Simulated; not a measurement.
# YSbPd, r2SCAN0: a self-consistent calculation at fixed positions

Program: an electronic-structure code (development build), plane waves with its own PAW datasets. The cell is a known structure type with other elements put in, then strained and with its atoms displaced. It was generated, and needn't be a real material.

## Input

Lengths are in Å, energies in eV and positions fractional. Keys for the starting density, mixing and convergence are left out.

```yaml
crystal:
  lattice:
    - [0.026411, 3.048425, 3.317746]
    - [3.271506, 0.092895, 3.251262]
    - [3.443253, 3.153688, -0.078851]
  atoms:
    - { symbol: "Y", position: [0.487691, 0.512026, 0.485958] }
    - { symbol: Sb, position: [0.981765, 0.006238, 0.982208] }
    - { symbol: Pd, position: [0.227676, 0.249658, 0.263181] }
kpoints:
  mp_grid: { grid: [3, 3, 3], shift: [0, 0, 0] }
magnetization:
  spin_polarized: false
scf:
  occupations: { method: fermi_dirac }
hamiltonian:
  pseudopotentials: { kind: paw }
  xc: r2scan0
basis:
  ecutwfc: 500
```

## Result

The hybrid ran on the mesh above. Its free energy and density were then corrected to a 5×5×5 mesh, by adding the change that an r2SCAN run showed between the two meshes.

- Free energy: -17346.8690 eV per cell, -5782.2897 eV per atom (its zero depends on the PAW datasets)
- Valence electrons: 44
- k-points at the start of the run: 14
- Spin: not polarised

Electrons near each atom are the smooth valence density's integral over a sphere (radii in Å: Y 1.40, Sb 1.40, Pd 1.40). The spheres may overlap, only waves up to 11 Å⁻¹ are summed, and the values aren't ionic charges.

| Atom | Electrons |
|---|---|
| Y 1 | 8.92 |
| Sb 2 | 13.30 |
| Pd 3 | 17.61 |

Long-wave Fourier components of the smooth valence density, as the integral over the cell of the density times exp(-iG·r), in electrons:

| h k l | d, Å | Re | Im |
|---|---|---|---|
| 0 0 1 | 3.866 | 2.82 | -13.2 |
| 1 1 1 | 3.753 | 3.02 | 15.0 |
| 1 0 0 | 3.697 | 5.81 | -12.7 |
| 0 1 0 | 3.606 | 3.99 | -13.3 |
| 0 1 1 | 3.337 | 2.92 | 1.80 |
| 1 1 0 | 3.322 | 2.98 | -1.08 |
| 1 0 1 | 3.050 | 2.13 | 2.22 |
| 1 0 -1 | 2.407 | 20.4 | 2.10 |
| 1 1 2 | 2.324 | 19.3 | 2.46 |
| 1 2 1 | 2.305 | 19.4 | 1.63 |
| 0 1 -1 | 2.249 | 18.7 | -0.81 |
| 2 1 1 | 2.245 | 18.2 | 4.27 |
| 1 -1 0 | 2.185 | 17.9 | 2.63 |
| 0 1 2 | 2.056 | 4.18 | 8.32 |

This state isn't known to be the ground state.
